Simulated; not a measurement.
# ZnFeSb, a composed functional: a self-consistent calculation at fixed positions

Program: an electronic-structure code (development build), plane waves with its own PAW datasets. The cell is strained, with displaced atoms. It was generated, and needn't be a real material.

## Input

Lengths are in Å, energies in eV and positions fractional. Keys for the starting density, mixing and convergence are left out.

```yaml
crystal:
  lattice:
    - [-0.035247, 2.864512, 2.85236]
    - [2.800236, 0.023569, 2.793545]
    - [2.790939, 2.7964, 0.032866]
  atoms:
    - { symbol: Zn, position: [0.754963, 0.761852, 0.74865] }
    - { symbol: Fe, position: [0.24539, 0.244282, 0.25465], spin: 4.0 }
    - { symbol: Sb, position: [0.008026, 0.993277, 0.994443] }
kpoints:
  mp_grid: { grid: [3, 3, 3], shift: [0, 0, 0] }
magnetization:
  spin_polarized: true
scf:
  occupations: { method: fermi_dirac }
hamiltonian:
  pseudopotentials: { kind: paw }
  xc:
    exchange: pbe
    correlation: pbe
    exx: { coeff: 0.49, omega: 0.138 }
basis:
  ecutwfc: 420
```

## Result

- Free energy: -14287.2860 eV per cell, -4762.4287 eV per atom (its zero depends on the PAW datasets)
- Energy extrapolated to zero smearing: -14287.2857 eV per cell
- Valence electrons: 43
- k-points at the start of the run: 14
- Spin: collinear
- Total spin moment of the cell: about 2.8 μB

Electrons near each atom are the smooth valence density's integral over a sphere (radii in Å: Zn 1.40, Fe 1.40, Sb 1.40). The spheres may overlap, only waves up to 11 Å⁻¹ are summed, and the values aren't ionic charges. The spin moments are the program's own, from other spheres that don't overlap.

| Atom | Electrons | Spin moment, μB |
|---|---|---|
| Zn 1 | 11.86 | -0.02 |
| Fe 2 | 16.01 | 2.71 |
| Sb 3 | 13.97 | 0.02 |

Long-wave Fourier components of the smooth valence density, as its integral over the cell times exp(-iG·r), in electrons:

| h k l | d, Å | Re | Im |
|---|---|---|---|
| 1 0 0 | 3.310 | 10.3 | -3.71 |
| 1 1 1 | 3.256 | 8.20 | 3.50 |
| 0 1 0 | 3.219 | 10.5 | -2.77 |
| 0 0 1 | 3.205 | 8.98 | -2.78 |
| 1 0 1 | 2.817 | -10.7 | 0.06 |
| 0 1 1 | 2.813 | -10.8 | 1.13 |
| 1 1 0 | 2.805 | -10.7 | 0.07 |
| 2 1 1 | 2.021 | 20.9 | -0.43 |
| 1 -1 0 | 2.006 | 20.8 | -0.31 |
| 1 0 -1 | 1.995 | 20.6 | -0.22 |
| 1 2 1 | 1.978 | 20.4 | -0.11 |
| 1 1 2 | 1.975 | 20.4 | -0.14 |
| 0 1 -1 | 1.956 | 20.1 | 0.06 |
| 2 0 1 | 1.722 | 4.22 | 1.35 |

This state isn't known to be the ground state.
